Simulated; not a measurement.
# Yb3PdIn3Ge2, PBE: a self-consistent calculation at fixed positions

Program: an electronic-structure code (development build), plane waves with its own PAW datasets. The cell is disordered. It was generated, and needn't be a real material.

## Input

Lengths are in Å, energies in eV and positions fractional. Keys for the starting density, mixing and convergence are left out.

```yaml
crystal:
  lattice:
    - [5.93293, -0.198627, 1.024873]
    - [-0.271769, 5.593377, -0.138945]
    - [-0.158572, -0.293842, 6.32407]
  atoms:
    - { symbol: Yb, position: [0.426116, 0.953956, 0.145666] }
    - { symbol: Yb, position: [0.995031, 0.047272, 0.514868] }
    - { symbol: Yb, position: [0.948498, 0.160835, 0.025364] }
    - { symbol: Pd, position: [0.865031, 0.663094, 0.203242] }
    - { symbol: In, position: [0.238202, 0.472357, 0.291924] }
    - { symbol: In, position: [0.517833, 0.839104, 0.621457] }
    - { symbol: In, position: [0.377223, 0.363089, 0.658607] }
    - { symbol: Ge, position: [0.577747, 0.44183, 0.988552] }
    - { symbol: Ge, position: [0.929334, 0.640563, 0.788385] }
kpoints:
  mp_grid: { grid: [3, 3, 3], shift: [0.0, 0.0, 0.0] }
magnetization:
  spin_polarized: false
scf:
  occupations: { method: fermi_dirac }
  lower_state_search: "off"
hamiltonian:
  pseudopotentials: { kind: paw }
  xc: pbe
basis:
  ecutwfc: 420
```

## Result

- Free energy: -73742.3856 eV per cell, -8193.5984 eV per atom (its zero depends on the PAW datasets)
- Energy extrapolated to zero smearing: -73742.2138 eV per cell
- Valence electrons: 157
- k-points at the start of the run: 14
- Spin: not polarised

Electrons near each atom are the smooth valence density's integral over a sphere (radii in Å: Yb 1.40, Pd 1.40, In 1.40, Ge 1.40). The spheres may overlap, only waves up to 11 Å⁻¹ are summed, and the values aren't ionic charges.

| Atom | Electrons |
|---|---|
| Yb 1 | 22.09 |
| Yb 2 | 22.15 |
| Yb 3 | 22.15 |
| Pd 4 | 17.35 |
| In 5 | 11.72 |
| In 6 | 11.51 |
| In 7 | 11.65 |
| Ge 8 | 13.19 |
| Ge 9 | 12.86 |

Long-wave Fourier components of the smooth valence density, as its integral over the cell times exp(-iG·r), in electrons:

| h k l | d, Å | Re | Im |
|---|---|---|---|
| 0 0 1 | 6.254 | 16.1 | -14.5 |
| 1 0 0 | 5.942 | 15.2 | 3.63 |
| 0 1 0 | 5.572 | 11.8 | -0.26 |
| 1 0 1 | 4.649 | -11.4 | 15.2 |
| 0 1 -1 | 4.286 | -14.0 | 0.64 |
| 1 -1 0 | 4.227 | 19.2 | 5.72 |
| 0 1 1 | 4.045 | -4.59 | -14.7 |
| 1 0 -1 | 4.032 | -0.97 | 15.1 |
| 1 1 0 | 3.919 | -2.31 | -12.9 |
| 1 -1 1 | 3.764 | -17.0 | 1.04 |
| 1 1 1 | 3.402 | -9.77 | -3.97 |
| 1 -1 -1 | 3.288 | -19.5 | -23.8 |
| 1 1 -1 | 3.245 | 5.32 | -25.6 |
| 0 0 2 | 3.127 | 9.49 | -36.4 |

This state isn't known to be the ground state.
